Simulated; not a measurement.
# Na4H8P4, PBEsol: a self-consistent calculation at fixed positions

Program: an electronic-structure code (development build), plane waves with its own PAW datasets. The cell is a known structure type with other elements put in, at an estimated volume, with no exact symmetry. It was generated, and needn't be a real material.

## Input

Lengths are in Å, energies in eV and positions fractional. Keys for the starting density, mixing and convergence are left out.

```yaml
crystal:
  lattice:
    - [5.16814801, -0.03664154, 0.06011024]
    - [-0.04802493, 6.99356622, 0.02121733]
    - [0.05792313, 0.01559894, 5.04182311]
  atoms:
    - { symbol: Na, position: [0.567199, 0.869644, 0.012064] }
    - { symbol: Na, position: [0.443001, 0.123793, 0.518944] }
    - { symbol: Na, position: [0.919534, 0.371317, 0.504009] }
    - { symbol: Na, position: [0.07942, 0.632093, 0.014019] }
    - { symbol: H, position: [0.381797, 0.160518, 0.088689] }
    - { symbol: H, position: [0.610782, 0.839134, 0.579436] }
    - { symbol: H, position: [0.109827, 0.663136, 0.578812] }
    - { symbol: H, position: [0.891581, 0.337098, 0.09516] }
    - { symbol: H, position: [0.957112, 0.91578, 0.160148] }
    - { symbol: H, position: [0.049946, 0.089826, 0.657518] }
    - { symbol: H, position: [0.544169, 0.418015, 0.663059] }
    - { symbol: H, position: [0.466801, 0.590839, 0.154409] }
    - { symbol: P, position: [0.057419, 0.128263, 0.998809] }
    - { symbol: P, position: [0.932691, 0.868688, 0.507241] }
    - { symbol: P, position: [0.434334, 0.635258, 0.501127] }
    - { symbol: P, position: [0.562686, 0.381017, 0.991223] }
kpoints:
  mp_grid: { grid: [4, 3, 4], shift: [0.5, 0.5, 0.0] }
magnetization:
  spin_polarized: false
scf:
  occupations: { method: methfessel_paxton, width: 0.0696 }
  lower_state_search: "off"
hamiltonian:
  pseudopotentials: { kind: paw }
  xc: pbesol
basis:
  ecutwfc: 420
```

## Result

- Free energy: -8984.0750 eV per cell, -561.5047 eV per atom (its zero depends on the PAW datasets)
- Energy extrapolated to zero smearing: -8984.0750 eV per cell
- Valence electrons: 64
- k-points at the start of the run: 24
- Spin: not polarised

Electrons near each atom are the smooth valence density's integral over a sphere (radii in Å: Na 1.40, H 0.66, P 1.39). The spheres may overlap, only waves up to 11 Å⁻¹ are summed, and the values aren't ionic charges.

| Atom | Electrons |
|---|---|
| Na 1 | 8.37 |
| Na 2 | 8.36 |
| Na 3 | 8.37 |
| Na 4 | 8.36 |
| H 5 | 0.61 |
| H 6 | 0.65 |
| H 7 | 0.63 |
| H 8 | 0.61 |
| H 9 | 0.62 |
| H 10 | 0.62 |
| H 11 | 0.64 |
| H 12 | 0.63 |
| P 13 | 4.58 |
| P 14 | 4.60 |
| P 15 | 4.60 |
| P 16 | 4.58 |

Long-wave Fourier components of the smooth valence density, as its integral over the cell times exp(-iG·r), in electrons:

| h k l | d, Å | Re | Im |
|---|---|---|---|
| 0 1 0 | 6.993 | 0.16 | 0.75 |
| 1 0 0 | 5.167 | -0.71 | 0.65 |
| 0 0 1 | 5.041 | -0.04 | 0.16 |
| 1 -1 0 | 4.184 | -10.6 | 0.34 |
| 1 1 0 | 4.128 | -8.43 | -0.13 |
| 0 1 1 | 4.101 | 1.40 | 11.9 |
| 0 1 -1 | 4.077 | -1.91 | 11.0 |
| 1 0 1 | 3.651 | 0.24 | -2.16 |
| 1 0 -1 | 3.567 | 0.06 | -0.62 |
| 0 2 0 | 3.497 | -1.68 | -0.04 |
| 1 -1 1 | 3.243 | 2.17 | 6.18 |
| 1 1 1 | 3.229 | 0.36 | 5.11 |
| 1 -1 -1 | 3.196 | -0.17 | 5.36 |
| 1 1 -1 | 3.159 | 0.14 | 5.11 |

This state isn't known to be the ground state.
